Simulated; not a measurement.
# CaAuBi, r2SCAN: a self-consistent calculation at fixed positions

Program: an electronic-structure code (development build), plane waves with its own PAW datasets. The cell is a slab in vacuum. It was generated, and needn't be a real material.

## Input

Lengths are in Å, energies in eV and positions fractional. Keys for the starting density, mixing and convergence are left out.

```yaml
crystal:
  lattice:
    - [4.649654, 0.0, 0.0]
    - [-2.159326, 4.133261, 0.0]
    - [0.0, 0.0, 14.312481]
  atoms:
    - { symbol: Ca, position: [0.244967, 0.729682, 0.247479] }
    - { symbol: Au, position: [0.277214, 0.734582, 0.048393] }
    - { symbol: Bi, position: [0.598721, 0.37006, 0.106967] }
kpoints:
  mp_grid: { grid: [5, 4, 1], shift: [0.5, 0.5, 0.0] }
magnetization:
  spin_polarized: false
scf:
  occupations: { method: gaussian, width: 0.0106 }
  lower_state_search: "off"
hamiltonian:
  pseudopotentials: { kind: paw }
  xc: r2scan
basis:
  ecutwfc: 500
```

## Result

- Free energy: -27395.7604 eV per cell, -9131.9201 eV per atom (its zero depends on the PAW datasets)
- Energy extrapolated to zero smearing: -27395.7598 eV per cell
- Valence electrons: 44
- k-points at the start of the run: 10
- Spin: not polarised

Electrons near each atom are the smooth valence density's integral over a sphere (radii in Å: Ca 1.40, Au 1.40, Bi 1.40). The spheres may overlap, only waves up to 11 Å⁻¹ are summed, and the values aren't ionic charges.

| Atom | Electrons |
|---|---|
| Ca 1 | 8.31 |
| Au 2 | 17.83 |
| Bi 3 | 12.87 |

Long-wave Fourier components of the smooth valence density, as the integral over the cell of the density times exp(-iG·r), in electrons:

| h k l | d, Å | Re | Im |
|---|---|---|---|
| 0 0 1 | 14.312 | 29.4 | -24.2 |
| 0 0 2 | 7.156 | 8.62 | -23.2 |
| 0 0 3 | 4.771 | 4.01 | -15.1 |
| 0 1 0 | 4.133 | -9.42 | 13.6 |
| 1 0 0 | 4.121 | -10.8 | -15.0 |
| 1 -1 0 | 3.983 | -19.1 | -5.67 |
| 0 1 1 | 3.971 | -0.44 | 13.6 |
| 0 1 -1 | 3.971 | -13.0 | 2.30 |
| 1 0 1 | 3.960 | -15.9 | -3.23 |
| 1 0 -1 | 3.960 | -1.49 | -14.7 |
| 1 -1 1 | 3.837 | -16.4 | 5.72 |
| 1 -1 -1 | 3.837 | -7.55 | -13.8 |
| 0 1 2 | 3.579 | -0.22 | 10.2 |
| 0 1 -2 | 3.579 | -2.97 | -3.78 |

This state isn't known to be the ground state.
